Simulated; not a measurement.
# Mo2Ir4, a composed functional: a self-consistent calculation at fixed positions

Program: an electronic-structure code (development build), plane waves with its own PAW datasets. The cell is a known structure type with other elements put in, at an estimated volume. It was generated, and needn't be a real material.

## Input

Lengths are in Å, energies in eV and positions fractional. Keys for the starting density, mixing and convergence are left out.

```yaml
crystal:
  lattice:
    - [0.0, 3.529876, 3.529876]
    - [3.529876, 0.0, 3.529876]
    - [3.529876, 3.529876, 0.0]
  atoms:
    - { symbol: Mo, position: [0.0, 0.0, 0.0] }
    - { symbol: Mo, position: [0.25, 0.25, 0.25] }
    - { symbol: Ir, position: [0.625, 0.625, 0.625] }
    - { symbol: Ir, position: [0.125, 0.625, 0.625] }
    - { symbol: Ir, position: [0.625, 0.625, 0.125] }
    - { symbol: Ir, position: [0.625, 0.125, 0.625] }
kpoints:
  mp_grid: { grid: [5, 5, 5], shift: [0.0, 0.0, 0.0] }
magnetization:
  spin_polarized: false
scf:
  occupations: { method: gaussian, width: 0.028 }
  lower_state_search: "off"
hamiltonian:
  pseudopotentials: { kind: paw }
  xc:
    exchange: { pbe: { weight: 1.0, kappa: 0.819, mu: 0.2755 } }
    correlation: lyp
basis:
  ecutwfc: 420
```

## Result

- Free energy: -58002.5899 eV per cell, -9667.0983 eV per atom (its zero depends on the PAW datasets)
- Energy extrapolated to zero smearing: -58002.5891 eV per cell
- Valence electrons: 96
- k-points at the start of the run: 10
- Spin: not polarised

Electrons near each atom are the smooth valence density's integral over a sphere (radii in Å: Mo 1.40, Ir 1.40). The spheres may overlap, only waves up to 11 Å⁻¹ are summed, and the values aren't ionic charges.

| Atom | Electrons |
|---|---|
| Mo 1 | 12.56 |
| Mo 2 | 12.56 |
| Ir 3 | 16.65 |
| Ir 4 | 16.65 |
| Ir 5 | 16.65 |
| Ir 6 | 16.65 |

Long-wave Fourier components of the smooth valence density, as its integral over the cell times exp(-iG·r), in electrons:

| h k l | d, Å | Re | Im |
|---|---|---|---|
| 1 1 1 | 4.076 | -7.81 | -7.81 |
| 0 1 0 | 4.076 | -7.81 | 7.81 |
| 1 0 0 | 4.076 | -7.81 | 7.81 |
| 0 0 1 | 4.076 | -7.81 | 7.81 |
| 1 1 2 | 2.496 | 12.3 | 0.00 |
| 1 2 1 | 2.496 | 12.3 | 0.00 |
| 1 -1 0 | 2.496 | 12.3 | 0.00 |
| 2 1 1 | 2.496 | 12.3 | 0.00 |
| 0 1 -1 | 2.496 | 12.3 | 0.00 |
| 1 0 -1 | 2.496 | 12.3 | 0.00 |
| 0 1 2 | 2.129 | 13.8 | 13.8 |
| 0 2 1 | 2.129 | 13.8 | 13.8 |
| 1 0 2 | 2.129 | 13.8 | 13.8 |
| 1 2 0 | 2.129 | 13.8 | 13.8 |

This state isn't known to be the ground state.
